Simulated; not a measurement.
# PdRb2S2O6, PBE: a self-consistent calculation at fixed positions

Program: an electronic-structure code (development build), plane waves with its own PAW datasets. The cell is a known structure type with other elements put in, at an estimated volume. It was generated, and needn't be a real material.

## Input

Lengths are in Å, energies in eV and positions fractional. Keys for the starting density, mixing and convergence are left out.

```yaml
crystal:
  lattice:
    - [5.630147, 0.0, 0.0]
    - [-2.815074, 4.875855, 0.0]
    - [-2.815074, 1.625285, 6.419179]
  atoms:
    - { symbol: Pd, position: [0.0, 0.0, 0.0] }
    - { symbol: Rb, position: [0.8038, 0.1962, 0.4113] }
    - { symbol: Rb, position: [0.1962, 0.8038, 0.5887] }
    - { symbol: S, position: [0.62695, 0.37305, 0.88075] }
    - { symbol: S, position: [0.37305, 0.62695, 0.11925] }
    - { symbol: O, position: [0.74441, 0.25559, 0.77203] }
    - { symbol: O, position: [0.74441, 0.71679, 0.77203] }
    - { symbol: O, position: [0.28321, 0.25559, 0.77203] }
    - { symbol: O, position: [0.25559, 0.74441, 0.22797] }
    - { symbol: O, position: [0.71679, 0.74441, 0.22797] }
    - { symbol: O, position: [0.25559, 0.28321, 0.22797] }
kpoints:
  mp_grid: { grid: [4, 4, 3], shift: [0.5, 0.5, 0.0] }
magnetization:
  spin_polarized: false
scf:
  occupations: { method: gaussian, width: 0.0186 }
  lower_state_search: "off"
hamiltonian:
  pseudopotentials: { kind: paw }
  xc: pbe
basis:
  ecutwfc: 420
```

## Result

- Free energy: -18714.1661 eV per cell, -1701.2878 eV per atom (its zero depends on the PAW datasets)
- Energy extrapolated to zero smearing: -18714.1656 eV per cell
- Valence electrons: 84
- k-points at the start of the run: 16
- Spin: not polarised

Electrons near each atom are the smooth valence density's integral over a sphere (radii in Å: Pd 1.40, Rb 1.40, S 1.32, O 0.95). The spheres may overlap, only waves up to 11 Å⁻¹ are summed, and the values aren't ionic charges.

| Atom | Electrons |
|---|---|
| Pd 1 | 16.98 |
| Rb 2 | 7.48 |
| Rb 3 | 7.48 |
| S 4 | 6.78 |
| S 5 | 6.78 |
| O 6 | 5.69 |
| O 7 | 5.69 |
| O 8 | 5.69 |
| O 9 | 5.69 |
| O 10 | 5.69 |
| O 11 | 5.69 |

Long-wave Fourier components of the smooth valence density, as its integral over the cell times exp(-iG·r), in electrons:

| h k l | d, Å | Re | Im |
|---|---|---|---|
| 0 0 1 | 6.419 | 15.4 | 0.00 |
| 0 1 0 | 4.727 | 10.4 | 0.00 |
| 1 0 0 | 4.727 | 10.4 | 0.00 |
| 1 -1 -1 | 4.727 | 10.4 | 0.00 |
| 0 1 1 | 4.350 | 15.0 | 0.00 |
| 1 0 -1 | 4.350 | 15.0 | 0.00 |
| 1 -1 0 | 4.350 | 15.0 | 0.00 |
| 0 1 -1 | 3.426 | -0.81 | 0.00 |
| 1 0 1 | 3.426 | -0.81 | 0.00 |
| 1 -1 -2 | 3.426 | -0.83 | 0.00 |
| 0 0 2 | 3.210 | -9.97 | 0.00 |
| 0 1 2 | 3.022 | 27.7 | 0.00 |
| 1 0 -2 | 3.022 | 27.7 | 0.00 |
| 1 -1 1 | 3.022 | 27.8 | 0.00 |

This state isn't known to be the ground state.
